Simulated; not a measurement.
# WF6Rb2Na, PBE: a self-consistent calculation at fixed positions

Program: an electronic-structure code (development build), plane waves with its own PAW datasets. The cell is a known structure type with other elements put in, then strained and with its atoms displaced. It was generated, and needn't be a real material.

## Input

Lengths are in Å, energies in eV and positions fractional. Keys for the starting density, mixing and convergence are left out.

```yaml
crystal:
  lattice:
    - [0.167918, 4.285422, 4.223898]
    - [4.564537, 0.11072, 4.281097]
    - [4.608869, 4.386953, 0.066387]
  atoms:
    - { symbol: W, position: [0.004989, 0.96779, 0.029229] }
    - { symbol: F, position: [0.803385, 0.232405, 0.21124] }
    - { symbol: F, position: [0.168356, 0.764781, 0.27005] }
    - { symbol: F, position: [0.226692, 0.811623, 0.781524] }
    - { symbol: F, position: [0.787887, 0.24637, 0.770664] }
    - { symbol: F, position: [0.220274, 0.235045, 0.727622] }
    - { symbol: F, position: [0.733735, 0.757454, 0.241228] }
    - { symbol: Rb, position: [0.289936, 0.258481, 0.210626] }
    - { symbol: Rb, position: [0.786515, 0.723049, 0.742978] }
    - { symbol: Na, position: [0.518437, 0.519301, 0.505404] }
kpoints:
  mp_grid: { grid: [4, 4, 4], shift: [0.5, 0.0, 0.5] }
magnetization:
  spin_polarized: false
scf:
  occupations: { method: fermi_dirac }
  lower_state_search: "off"
hamiltonian:
  pseudopotentials: { kind: paw }
  xc: pbe
basis:
  ecutwfc: 420
```

## Result

- Free energy: -23260.7803 eV per cell, -2326.0780 eV per atom (its zero depends on the PAW datasets)
- Energy extrapolated to zero smearing: -23260.6056 eV per cell
- Valence electrons: 83
- k-points at the start of the run: 32
- Spin: not polarised

Electrons near each atom are the smooth valence density's integral over a sphere (radii in Å: W 1.40, F 0.96, Rb 1.40, Na 1.40). The spheres may overlap, only waves up to 11 Å⁻¹ are summed, and the values aren't ionic charges.

| Atom | Electrons |
|---|---|
| W 1 | 13.56 |
| F 2 | 6.73 |
| F 3 | 6.88 |
| F 4 | 6.82 |
| F 5 | 6.74 |
| F 6 | 6.72 |
| F 7 | 6.76 |
| Rb 8 | 7.47 |
| Rb 9 | 7.48 |
| Na 10 | 8.54 |

Long-wave Fourier components of the smooth valence density, as its integral over the cell times exp(-iG·r), in electrons:

| h k l | d, Å | Re | Im |
|---|---|---|---|
| 1 1 1 | 5.127 | 12.5 | 1.77 |
| 0 0 1 | 5.025 | 6.40 | -1.46 |
| 0 1 0 | 4.962 | 6.12 | 2.38 |
| 1 0 0 | 4.877 | 11.0 | 1.17 |
| 0 1 1 | 4.497 | 19.5 | -2.64 |
| 1 0 1 | 4.277 | 18.4 | -0.10 |
| 1 1 0 | 4.218 | 17.0 | -1.78 |
| 1 1 2 | 3.177 | 12.9 | 4.91 |
| 1 2 1 | 3.121 | 13.3 | -1.38 |
| 1 0 -1 | 3.034 | 10.8 | 0.76 |
| 1 -1 0 | 3.027 | 13.2 | -4.96 |
| 2 1 1 | 3.005 | 13.6 | -13.7 |
| 0 1 -1 | 3.002 | 10.6 | -0.43 |
| 1 2 2 | 2.743 | -0.51 | 5.38 |

This state isn't known to be the ground state.
